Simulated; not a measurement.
# PrFeGe3, PBE +U: a self-consistent calculation at fixed positions

Program: an electronic-structure code (development build), plane waves with its own PAW datasets. The cell is a known structure type with other elements put in, at an estimated volume. It was generated, and needn't be a real material.

## Input

Lengths are in Å, energies in eV and positions fractional. Keys for the starting density, mixing and convergence are left out.

```yaml
crystal:
  lattice:
    - [0.0, 4.29397966, 0.0]
    - [4.29397966, 0.0, 0.0]
    - [2.14699033, 2.14699033, -4.90404825]
  atoms:
    - { symbol: Pr, position: [0.0, 0.0, 0.0], spin: 2.0 }
    - { symbol: Fe, position: [0.6636, 0.6636, 0.6728], spin: -4.0 }
    - { symbol: Ge, position: [0.43307, 0.43307, 0.13386] }
    - { symbol: Ge, position: [0.75686, 0.25686, 0.48628] }
    - { symbol: Ge, position: [0.25686, 0.75686, 0.48628] }
kpoints:
  mp_grid: { grid: [5, 5, 4], shift: [0.0, 0.0, 0.0] }
magnetization:
  spin_polarized: true
scf:
  occupations: { method: fermi_dirac, width: 0.0401 }
hamiltonian:
  pseudopotentials: { kind: paw }
  xc: pbe
  hubbard:
    projectors: all-electron-ortho-atomic
    sites: [{ species: Pr, l: f, u_eff: 4.82 }]
basis:
  ecutwfc: 420
```

## Result

- Free energy: -24301.7713 eV per cell, -4860.3543 eV per atom (its zero depends on the PAW datasets)
- Energy extrapolated to zero smearing: -24301.7646 eV per cell
- Valence electrons: 71
- k-points at the start of the run: 33
- Spin: collinear
- Total spin moment of the cell: about 1.7 μB

Electrons near each atom are the smooth valence density's integral over a sphere (radii in Å: Pr 1.40, Fe 1.40, Ge 1.40). The spheres may overlap, only waves up to 11 Å⁻¹ are summed, and the values aren't ionic charges. The spin moments are the program's own, from other spheres that don't overlap.

| Atom | Electrons | Spin moment, μB |
|---|---|---|
| Pr 1 | 10.43 | 2.01 |
| Fe 2 | 16.19 | -0.34 |
| Ge 3 | 13.15 | 0.00 |
| Ge 4 | 13.12 | 0.00 |
| Ge 5 | 13.12 | 0.00 |

Eigenvalues of the Hubbard occupation matrices (spin up; spin down):

- Pr 1 4f: 0.01 0.01 0.01 0.01 0.01 0.99 1.00; 0.01 0.01 0.01 0.01 0.01 0.01 0.01

Long-wave Fourier components of the smooth valence density, as its integral over the cell times exp(-iG·r), in electrons:

| h k l | d, Å | Re | Im |
|---|---|---|---|
| 0 0 1 | 4.904 | -13.2 | 1.48 |
| 0 1 0 | 3.933 | -9.23 | 6.76 |
| 0 1 1 | 3.933 | -9.22 | -6.76 |
| 1 0 0 | 3.933 | -9.23 | 6.76 |
| 1 0 1 | 3.933 | -9.22 | -6.76 |
| 1 1 1 | 3.036 | 7.48 | 0.00 |
| 1 -1 0 | 3.036 | 7.47 | 0.00 |
| 0 1 2 | 2.601 | 12.1 | 7.84 |
| 0 1 -1 | 2.601 | 12.1 | -7.84 |
| 1 0 2 | 2.601 | 12.1 | 7.84 |
| 1 0 -1 | 2.601 | 12.1 | -7.84 |
| 1 1 0 | 2.582 | 22.9 | -4.15 |
| 1 1 2 | 2.582 | 22.9 | 4.15 |
| 1 -1 1 | 2.582 | 22.9 | 4.15 |

This state isn't known to be the ground state. An open f shell has many self-consistent states, and a run often ends in a higher one.
